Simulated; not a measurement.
# Li4Cu2O4, r2SCAN: a self-consistent calculation at fixed positions

Program: an electronic-structure code (development build), plane waves with its own PAW datasets. The cell is a known structure type with other elements put in, at an estimated volume. It was generated, and needn't be a real material.

## Input

Lengths are in Å, energies in eV and positions fractional. Keys for the starting density, mixing and convergence are left out.

```yaml
crystal:
  lattice:
    - [3.6211273, 2.83117896, 0.0]
    - [-3.6211273, 2.83117896, 0.0]
    - [1.81056365, 1.41558948, -4.64448205]
  atoms:
    - { symbol: Li, position: [0.0369, 0.25, 0.4262] }
    - { symbol: Li, position: [0.5369, 0.75, 0.4262] }
    - { symbol: Li, position: [0.4631, 0.25, 0.5738] }
    - { symbol: Li, position: [0.9631, 0.75, 0.5738] }
    - { symbol: Cu, position: [0.25, 0.75, 0.0] }
    - { symbol: Cu, position: [0.75, 0.25, 0.0] }
    - { symbol: O, position: [0.3578, 0.0, 0.2844] }
    - { symbol: O, position: [0.8578, 0.5, 0.2844] }
    - { symbol: O, position: [0.1422, 0.5, 0.7156] }
    - { symbol: O, position: [0.6422, 0.0, 0.7156] }
kpoints:
  mp_grid: { grid: [5, 4, 4], shift: [0.0, 0.0, 0.5] }
magnetization:
  spin_polarized: true
scf:
  occupations: { method: gaussian, width: 0.0387 }
hamiltonian:
  pseudopotentials: { kind: paw }
  xc: r2scan
basis:
  ecutwfc: 500
```

## Result

- Free energy: -16362.4651 eV per cell, -1636.2465 eV per atom (its zero depends on the PAW datasets)
- Energy extrapolated to zero smearing: -16362.4651 eV per cell
- Valence electrons: 74
- k-points at the start of the run: 40
- Spin: collinear
- Total spin moment of the cell: about 2.0 μB

Electrons near each atom are the smooth valence density's integral over a sphere (radii in Å: Li 1.40, Cu 1.40, O 0.95). The spheres may overlap, only waves up to 11 Å⁻¹ are summed, and the values aren't ionic charges. The spin moments are the program's own, from other spheres that don't overlap.

| Atom | Electrons | Spin moment, μB |
|---|---|---|
| Li 1 | 3.97 | 0.00 |
| Li 2 | 3.97 | 0.00 |
| Li 3 | 3.97 | 0.00 |
| Li 4 | 3.97 | 0.00 |
| Cu 5 | 19.15 | 0.65 |
| Cu 6 | 19.15 | 0.65 |
| O 7 | 5.76 | 0.18 |
| O 8 | 5.76 | 0.18 |
| O 9 | 5.76 | 0.18 |
| O 10 | 5.76 | 0.18 |

Long-wave Fourier components of the smooth valence density, as its integral over the cell times exp(-iG·r), in electrons:

| h k l | d, Å | Re | Im |
|---|---|---|---|
| 0 0 1 | 4.644 | 20.2 | 0.00 |
| 1 -1 0 | 3.374 | -40.7 | 0.00 |
| 1 -1 1 | 3.374 | -40.7 | 0.00 |
| 1 1 0 | 2.708 | 15.3 | 0.00 |
| 1 1 1 | 2.708 | 15.3 | 0.00 |
| 1 -1 2 | 2.353 | -16.3 | 0.00 |
| 1 -1 -1 | 2.353 | -16.3 | 0.00 |
| 0 0 2 | 2.322 | 16.0 | 0.00 |
| 0 2 0 | 2.230 | -17.1 | 0.00 |
| 2 0 1 | 2.230 | -17.1 | 0.00 |
| 1 1 2 | 2.089 | 39.3 | 0.00 |
| 1 1 -1 | 2.089 | 39.3 | 0.00 |
| 0 2 1 | 2.011 | -20.1 | 0.00 |
| 0 2 -1 | 2.011 | -20.1 | 0.00 |

This state isn't known to be the ground state.
